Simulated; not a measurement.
# Cr2Na4F8, PBE: a self-consistent calculation at fixed positions

Program: an electronic-structure code (development build), plane waves with its own PAW datasets. The cell is strained, with displaced atoms. It was generated, and needn't be a real material.

## Input

Lengths are in Å, energies in eV and positions fractional. Keys for the starting density, mixing and convergence are left out.

```yaml
crystal:
  lattice:
    - [3.239111, 0.000381, 0.15083]
    - [0.001088, 9.608951, 0.224713]
    - [-0.017612, 0.133115, 5.551907]
  atoms:
    - { symbol: Cr, position: [0.959634, 0.005897, 0.98662] }
    - { symbol: Cr, position: [0.973915, 0.488798, 0.52917] }
    - { symbol: Na, position: [0.540395, 0.16173, 0.467911] }
    - { symbol: Na, position: [0.402654, 0.699191, 0.081288] }
    - { symbol: Na, position: [0.489434, 0.837124, 0.559425] }
    - { symbol: Na, position: [0.492743, 0.315536, 0.898605] }
    - { symbol: F, position: [0.585581, 0.454729, 0.284066] }
    - { symbol: F, position: [0.373103, 0.94506, 0.213118] }
    - { symbol: F, position: [0.438926, 0.548196, 0.754479] }
    - { symbol: F, position: [0.561963, 0.049423, 0.744867] }
    - { symbol: F, position: [0.059717, 0.196212, 0.12201] }
    - { symbol: F, position: [0.921332, 0.660038, 0.379178] }
    - { symbol: F, position: [0.972095, 0.780204, 0.8671] }
    - { symbol: F, position: [0.066992, 0.314116, 0.615877] }
kpoints:
  mp_grid: { grid: [6, 2, 3], shift: [0.5, 0.0, 0.5] }
magnetization:
  spin_polarized: false
scf:
  occupations: { method: fermi_dirac }
  lower_state_search: "off"
hamiltonian:
  pseudopotentials: { kind: paw }
  xc: pbe
basis:
  ecutwfc: 420
```

## Result

- Free energy: -19174.3430 eV per cell, -1369.5959 eV per atom (its zero depends on the PAW datasets)
- Energy extrapolated to zero smearing: -19174.0354 eV per cell
- Valence electrons: 120
- k-points at the start of the run: 18
- Spin: not polarised

Electrons near each atom are the smooth valence density's integral over a sphere (radii in Å: Cr 1.40, Na 1.40, F 0.96). The spheres may overlap, only waves up to 11 Å⁻¹ are summed, and the values aren't ionic charges.

| Atom | Electrons |
|---|---|
| Cr 1 | 13.50 |
| Cr 2 | 14.31 |
| Na 3 | 8.76 |
| Na 4 | 8.58 |
| Na 5 | 8.36 |
| Na 6 | 8.50 |
| F 7 | 6.71 |
| F 8 | 6.73 |
| F 9 | 6.70 |
| F 10 | 6.78 |
| F 11 | 6.71 |
| F 12 | 6.77 |
| F 13 | 6.72 |
| F 14 | 6.82 |

Long-wave Fourier components of the smooth valence density, as its integral over the cell times exp(-iG·r), in electrons:

| h k l | d, Å | Re | Im |
|---|---|---|---|
| 0 1 0 | 9.601 | -0.11 | -0.97 |
| 0 0 1 | 5.542 | -1.96 | 5.83 |
| 0 1 1 | 4.901 | 23.2 | 1.86 |
| 0 2 0 | 4.800 | 7.25 | -0.95 |
| 0 1 -1 | 4.704 | 16.3 | 3.59 |
| 0 2 1 | 3.717 | -10.9 | -1.07 |
| 0 2 -1 | 3.546 | 1.39 | -2.21 |
| 1 0 0 | 3.240 | -5.02 | -0.75 |
| 0 3 0 | 3.200 | 0.73 | -3.56 |
| 1 -1 0 | 3.070 | -5.11 | -0.47 |
| 1 1 0 | 3.069 | -1.85 | -0.89 |
| 1 0 1 | 2.851 | 1.08 | -7.77 |
| 0 3 1 | 2.830 | 30.1 | -0.78 |
| 0 0 2 | 2.771 | 13.4 | -3.11 |

This state isn't known to be the ground state.
